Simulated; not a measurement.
# RuV2O6, r2SCAN: a self-consistent calculation at fixed positions

Program: an electronic-structure code (development build), plane waves with its own PAW datasets. The cell is a known structure type with other elements put in, then strained and with its atoms displaced. It was generated, and needn't be a real material.

## Input

Lengths are in Å, energies in eV and positions fractional. Keys for the starting density, mixing and convergence are left out.

```yaml
crystal:
  lattice:
    - [-0.046369, 3.640957, 0.025563]
    - [4.843975, -1.881651, -0.055827]
    - [2.592528, -0.077079, -6.461606]
  atoms:
    - { symbol: Ru, position: [0.011016, 0.005336, 0.004723] }
    - { symbol: V, position: [0.822454, 0.608871, 0.659461] }
    - { symbol: V, position: [0.19381, 0.385944, 0.338136] }
    - { symbol: O, position: [0.67215, 0.311149, 0.905599] }
    - { symbol: O, position: [0.357696, 0.685573, 0.113167] }
    - { symbol: O, position: [0.930737, 0.910835, 0.719979] }
    - { symbol: O, position: [0.045648, 0.069134, 0.265557] }
    - { symbol: O, position: [0.72627, 0.385212, 0.4291] }
    - { symbol: O, position: [0.332055, 0.624775, 0.569848] }
kpoints:
  mp_grid: { grid: [5, 4, 3], shift: [0.5, 0.0, 0.5] }
magnetization:
  spin_polarized: false
scf:
  occupations: { method: gaussian, width: 0.0159 }
  lower_state_search: "off"
hamiltonian:
  pseudopotentials: { kind: paw }
  xc: r2scan
basis:
  ecutwfc: 500
```

## Result

- Free energy: -15137.8161 eV per cell, -1681.9796 eV per atom (its zero depends on the PAW datasets)
- Energy extrapolated to zero smearing: -15137.8161 eV per cell
- Valence electrons: 78
- k-points at the start of the run: 31
- Spin: not polarised

Electrons near each atom are the smooth valence density's integral over a sphere (radii in Å: Ru 1.40, V 1.40, O 0.95). The spheres may overlap, only waves up to 11 Å⁻¹ are summed, and the values aren't ionic charges.

| Atom | Electrons |
|---|---|
| Ru 1 | 14.80 |
| V 2 | 13.68 |
| V 3 | 13.63 |
| O 4 | 5.65 |
| O 5 | 5.70 |
| O 6 | 5.70 |
| O 7 | 5.69 |
| O 8 | 5.71 |
| O 9 | 5.70 |

Long-wave Fourier components of the smooth valence density, as its integral over the cell times exp(-iG·r), in electrons:

| h k l | d, Å | Re | Im |
|---|---|---|---|
| 0 0 1 | 6.438 | -1.00 | -1.16 |
| 0 1 1 | 4.567 | 9.80 | -1.81 |
| 0 1 0 | 4.457 | -5.60 | 0.11 |
| 1 -1 0 | 3.392 | 15.8 | 0.55 |
| 1 0 0 | 3.348 | 17.8 | 0.66 |
| 0 1 2 | 3.265 | 27.1 | -2.28 |
| 0 0 2 | 3.219 | 2.03 | -1.73 |
| 1 -1 -1 | 3.217 | -10.5 | 0.52 |
| 0 1 -1 | 3.147 | 29.9 | -0.73 |
| 1 0 1 | 3.143 | -13.1 | -0.67 |
| 1 0 -1 | 2.824 | 19.5 | -0.65 |
| 1 -1 1 | 2.823 | 19.6 | -1.28 |
| 1 -1 -2 | 2.543 | -3.56 | 1.04 |
| 1 0 2 | 2.488 | -3.29 | 0.50 |

This state isn't known to be the ground state.
